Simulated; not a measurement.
# GdCu2Rb, a composed functional: a self-consistent calculation at fixed positions

Program: an electronic-structure code (development build), plane waves with its own PAW datasets. The cell is a known structure type with other elements put in, then strained and with its atoms displaced. It was generated, and needn't be a real material.

## Input

Lengths are in Å, energies in eV and positions fractional. Keys for the starting density, mixing and convergence are left out.

```yaml
crystal:
  lattice:
    - [0.005937, 3.700467, 3.675482]
    - [3.651694, 0.020966, 3.660454]
    - [3.67554, 3.709285, -0.002881]
  atoms:
    - { symbol: Gd, position: [0.518884, 0.472487, 0.515338] }
    - { symbol: Cu, position: [0.202465, 0.270558, 0.275337] }
    - { symbol: Cu, position: [0.764025, 0.717032, 0.749275] }
    - { symbol: Rb, position: [0.987322, 0.017594, 0.998171] }
kpoints:
  mp_grid: { grid: [4, 4, 4], shift: [0.5, 0.5, 0.0] }
magnetization:
  spin_polarized: false
scf:
  occupations: { method: fermi_dirac }
  lower_state_search: standard
hamiltonian:
  pseudopotentials: { kind: paw }
  xc: { exchange: r2scan, correlation: pbe }
basis:
  ecutwfc: 500
```

## Result

- Free energy: -25873.6111 eV per cell, -6468.4028 eV per atom (its zero depends on the PAW datasets)
- Energy extrapolated to zero smearing: -25873.5524 eV per cell
- Valence electrons: 65
- k-points at the start of the run: 32
- Spin: not polarised

Electrons near each atom are the smooth valence density's integral over a sphere (radii in Å: Gd 1.40, Cu 1.40, Rb 1.40). The spheres may overlap, only waves up to 11 Å⁻¹ are summed, and the values aren't ionic charges.

| Atom | Electrons |
|---|---|
| Gd 1 | 15.81 |
| Cu 2 | 18.30 |
| Cu 3 | 18.29 |
| Rb 4 | 7.57 |

Long-wave Fourier components of the smooth valence density, as its integral over the cell times exp(-iG·r), in electrons:

| h k l | d, Å | Re | Im |
|---|---|---|---|
| 0 0 1 | 4.257 | -10.1 | 1.54 |
| 1 1 1 | 4.252 | -5.54 | 0.58 |
| 1 0 0 | 4.243 | -0.99 | 2.70 |
| 0 1 0 | 4.220 | -12.8 | -3.10 |
| 1 0 1 | 3.694 | -14.4 | -3.06 |
| 1 1 0 | 3.669 | -14.0 | -4.06 |
| 0 1 1 | 3.660 | -13.3 | 1.61 |
| 1 1 2 | 2.611 | 39.6 | -1.59 |
| 2 1 1 | 2.608 | 39.1 | 3.35 |
| 0 1 -1 | 2.599 | 39.2 | 5.21 |
| 1 0 -1 | 2.598 | 38.3 | 4.78 |
| 1 -1 0 | 2.590 | 37.4 | -0.34 |
| 1 2 1 | 2.585 | 38.7 | 3.57 |
| 2 1 2 | 2.231 | -3.73 | 2.31 |

This state isn't known to be the ground state.
